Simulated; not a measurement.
# Ga2Rh2ZrMn, PBE: a self-consistent calculation at fixed positions

Program: an electronic-structure code (development build), plane waves with its own PAW datasets. The cell is a crystal's, with a point defect. It was generated, and needn't be a real material.

## Input

Lengths are in Å, energies in eV and positions fractional. Keys for the starting density, mixing and convergence are left out.

```yaml
crystal:
  lattice:
    - [4.255295, 0.041546, -0.145025]
    - [-2.091668, 3.523416, 0.071635]
    - [-0.186844, -0.001306, 5.331118]
  atoms:
    - { symbol: Ga, position: [0.31306, 0.633924, 0.759345] }
    - { symbol: Ga, position: [0.657488, 0.333122, 0.28657] }
    - { symbol: Rh, position: [0.327778, 0.68642, 0.247054] }
    - { symbol: Rh, position: [0.661511, 0.327153, 0.742881] }
    - { symbol: Zr, position: [0.023361, 0.023033, 0.029451] }
    - { symbol: Mn, position: [0.980914, 0.030599, 0.522883] }
kpoints:
  mp_grid: { grid: [5, 5, 4], shift: [0.0, 0.5, 0.5] }
magnetization:
  spin_polarized: false
scf:
  occupations: { method: fermi_dirac }
  lower_state_search: "off"
hamiltonian:
  pseudopotentials: { kind: paw }
  xc: pbe
basis:
  ecutwfc: 420
```

## Result

- Free energy: -28455.9350 eV per cell, -4742.6558 eV per atom (its zero depends on the PAW datasets)
- Energy extrapolated to zero smearing: -28455.8499 eV per cell
- Valence electrons: 87
- k-points at the start of the run: 50
- Spin: not polarised

Electrons near each atom are the smooth valence density's integral over a sphere (radii in Å: Ga 1.40, Rh 1.40, Zr 1.40, Mn 1.40). The spheres may overlap, only waves up to 11 Å⁻¹ are summed, and the values aren't ionic charges.

| Atom | Electrons |
|---|---|
| Ga 1 | 12.80 |
| Ga 2 | 12.87 |
| Rh 3 | 16.78 |
| Rh 4 | 16.71 |
| Zr 5 | 10.52 |
| Mn 6 | 14.81 |

Long-wave Fourier components of the smooth valence density, as its integral over the cell times exp(-iG·r), in electrons:

| h k l | d, Å | Re | Im |
|---|---|---|---|
| 0 0 1 | 5.322 | -6.18 | 0.44 |
| 1 0 0 | 3.675 | -2.90 | -0.98 |
| 1 -1 0 | 3.611 | -4.49 | 2.58 |
| 0 1 0 | 3.544 | -3.60 | -4.02 |
| 1 0 -1 | 3.112 | 0.07 | -6.21 |
| 1 -1 -1 | 3.074 | -4.27 | -2.07 |
| 0 1 1 | 2.950 | 1.40 | 1.87 |
| 0 1 -1 | 2.949 | -8.48 | 6.00 |
| 1 0 1 | 2.943 | -6.42 | -3.72 |
| 1 -1 1 | 2.910 | -2.38 | 1.47 |
| 0 0 2 | 2.661 | -21.3 | -1.05 |
| 1 0 -2 | 2.219 | 27.2 | 7.31 |
| 1 -1 -2 | 2.205 | 23.4 | 7.25 |
| 0 1 2 | 2.128 | 26.2 | -7.17 |

This state isn't known to be the ground state.
